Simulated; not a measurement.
# Os4Se8, PBE: a self-consistent calculation at fixed positions

Program: an electronic-structure code (development build), plane waves with its own PAW datasets. The cell is a known structure type with other elements put in, at an estimated volume. It was generated, and needn't be a real material.

## Input

Lengths are in Å, energies in eV and positions fractional. Keys for the starting density, mixing and convergence are left out.

```yaml
crystal:
  lattice:
    - [5.90084, 0.0, 0.0]
    - [0.0, 5.90084, 0.0]
    - [0.0, 0.0, 5.90084]
  atoms:
    - { symbol: Os, position: [0.0, 0.0, 0.0] }
    - { symbol: Os, position: [0.5, 0.0, 0.5] }
    - { symbol: Os, position: [0.5, 0.5, 0.0] }
    - { symbol: Os, position: [0.0, 0.5, 0.5] }
    - { symbol: Se, position: [0.375, 0.375, 0.375] }
    - { symbol: Se, position: [0.125, 0.625, 0.875] }
    - { symbol: Se, position: [0.875, 0.125, 0.625] }
    - { symbol: Se, position: [0.625, 0.875, 0.125] }
    - { symbol: Se, position: [0.625, 0.625, 0.625] }
    - { symbol: Se, position: [0.875, 0.375, 0.125] }
    - { symbol: Se, position: [0.125, 0.875, 0.375] }
    - { symbol: Se, position: [0.375, 0.125, 0.875] }
kpoints:
  mp_grid: { grid: [3, 3, 3], shift: [0.5, 0.5, 0.5] }
magnetization:
  spin_polarized: false
scf:
  occupations: { method: fermi_dirac, width: 0.0121 }
  lower_state_search: "off"
hamiltonian:
  pseudopotentials: { kind: paw }
  xc: pbe
basis:
  ecutwfc: 420
```

## Result

- Free energy: -89292.4731 eV per cell, -7441.0394 eV per atom (its zero depends on the PAW datasets)
- Energy extrapolated to zero smearing: -89292.4731 eV per cell
- Valence electrons: 192
- k-points at the start of the run: 4
- Spin: not polarised

Electrons near each atom are the smooth valence density's integral over a sphere (radii in Å: Os 1.40, Se 1.40). The spheres may overlap, only waves up to 11 Å⁻¹ are summed, and the values aren't ionic charges.

| Atom | Electrons |
|---|---|
| Os 1 | 15.18 |
| Os 2 | 15.18 |
| Os 3 | 15.18 |
| Os 4 | 15.18 |
| Se 5 | 15.35 |
| Se 6 | 15.35 |
| Se 7 | 15.35 |
| Se 8 | 15.35 |
| Se 9 | 15.35 |
| Se 10 | 15.35 |
| Se 11 | 15.35 |
| Se 12 | 15.35 |

Long-wave Fourier components of the smooth valence density, as the integral over the cell of the density times exp(-iG·r), in electrons:

| h k l | d, Å | Re | Im |
|---|---|---|---|
| 1 1 1 | 3.407 | 8.03 | 0.00 |
| 1 1 -1 | 3.407 | 8.03 | 0.00 |
| 1 -1 1 | 3.407 | 8.03 | 0.00 |
| 1 -1 -1 | 3.407 | 8.03 | 0.00 |
| 0 0 2 | 2.950 | 35.9 | 0.00 |
| 0 2 0 | 2.950 | 35.9 | 0.00 |
| 2 0 0 | 2.950 | 35.9 | 0.00 |
| 0 2 1 | 2.639 | 55.9 | 0.00 |
| 0 2 -1 | 2.639 | -55.9 | 0.00 |
| 1 0 2 | 2.639 | 55.9 | 0.00 |
| 1 0 -2 | 2.639 | -55.9 | 0.00 |
| 2 1 0 | 2.639 | 55.9 | 0.00 |
| 2 -1 0 | 2.639 | -55.9 | 0.00 |
| 1 1 2 | 2.409 | -37.0 | 0.00 |

This state isn't known to be the ground state.
